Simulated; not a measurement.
# Rb2Cl6Pb, r2SCAN: a self-consistent calculation at fixed positions

Program: an electronic-structure code (development build), plane waves with its own PAW datasets. The cell is a crystal's, with a point defect. It was generated, and needn't be a real material.

## Input

Lengths are in Å, energies in eV and positions fractional. Keys for the starting density, mixing and convergence are left out.

```yaml
crystal:
  lattice:
    - [-0.195895, 5.2768, 5.000017]
    - [5.338035, -0.172515, 4.976637]
    - [5.122617, 5.038001, 0.042904]
  atoms:
    - { symbol: Rb, position: [0.245709, 0.30125, 0.232067] }
    - { symbol: Rb, position: [0.713211, 0.755494, 0.732669] }
    - { symbol: Cl, position: [0.019108, 0.931462, 0.042878] }
    - { symbol: Cl, position: [0.776302, 0.237331, 0.259769] }
    - { symbol: Pb, position: [0.261068, 0.765381, 0.18618] }
    - { symbol: Cl, position: [0.239229, 0.786729, 0.764397] }
    - { symbol: Cl, position: [0.719044, 0.238951, 0.766111] }
    - { symbol: Cl, position: [0.212573, 0.253077, 0.738031] }
    - { symbol: Cl, position: [0.789454, 0.720322, 0.27521] }
kpoints:
  mp_grid: { grid: [3, 3, 3], shift: [0.5, 0.0, 0.5] }
magnetization:
  spin_polarized: false
scf:
  occupations: { method: fermi_dirac }
  lower_state_search: "off"
hamiltonian:
  pseudopotentials: { kind: paw }
  xc: r2scan
basis:
  ecutwfc: 500
```

## Result

- Free energy: -24981.8477 eV per cell, -2775.7609 eV per atom (its zero depends on the PAW datasets)
- Energy extrapolated to zero smearing: -24981.7539 eV per cell
- Valence electrons: 74
- k-points at the start of the run: 14
- Spin: not polarised

Electrons near each atom are the smooth valence density's integral over a sphere (radii in Å: Rb 1.40, Cl 1.28, Pb 1.40). The spheres may overlap, only waves up to 11 Å⁻¹ are summed, and the values aren't ionic charges.

| Atom | Electrons |
|---|---|
| Rb 1 | 7.45 |
| Rb 2 | 7.45 |
| Cl 3 | 6.59 |
| Cl 4 | 6.12 |
| Pb 5 | 12.23 |
| Cl 6 | 6.23 |
| Cl 7 | 6.14 |
| Cl 8 | 6.11 |
| Cl 9 | 6.18 |

Long-wave Fourier components of the smooth valence density, as the integral over the cell of the density times exp(-iG·r), in electrons:

| h k l | d, Å | Re | Im |
|---|---|---|---|
| 1 0 0 | 6.137 | 6.51 | -6.34 |
| 0 1 0 | 6.099 | 5.32 | 7.51 |
| 1 1 1 | 5.855 | 14.3 | -4.77 |
| 0 0 1 | 5.788 | 9.26 | -5.74 |
| 0 1 1 | 5.316 | 8.65 | 7.04 |
| 1 0 1 | 5.231 | -1.80 | -11.2 |
| 1 1 0 | 4.966 | 8.63 | -0.26 |
| 1 -1 0 | 3.883 | -0.21 | -0.76 |
| 1 2 1 | 3.637 | 9.35 | 4.36 |
| 2 1 1 | 3.626 | 1.69 | -3.93 |
| 1 0 -1 | 3.621 | 9.03 | -2.39 |
| 1 1 2 | 3.592 | 1.86 | -2.42 |
| 0 1 -1 | 3.578 | 0.88 | 2.24 |
| 0 2 1 | 3.250 | 0.91 | 5.94 |

This state isn't known to be the ground state.
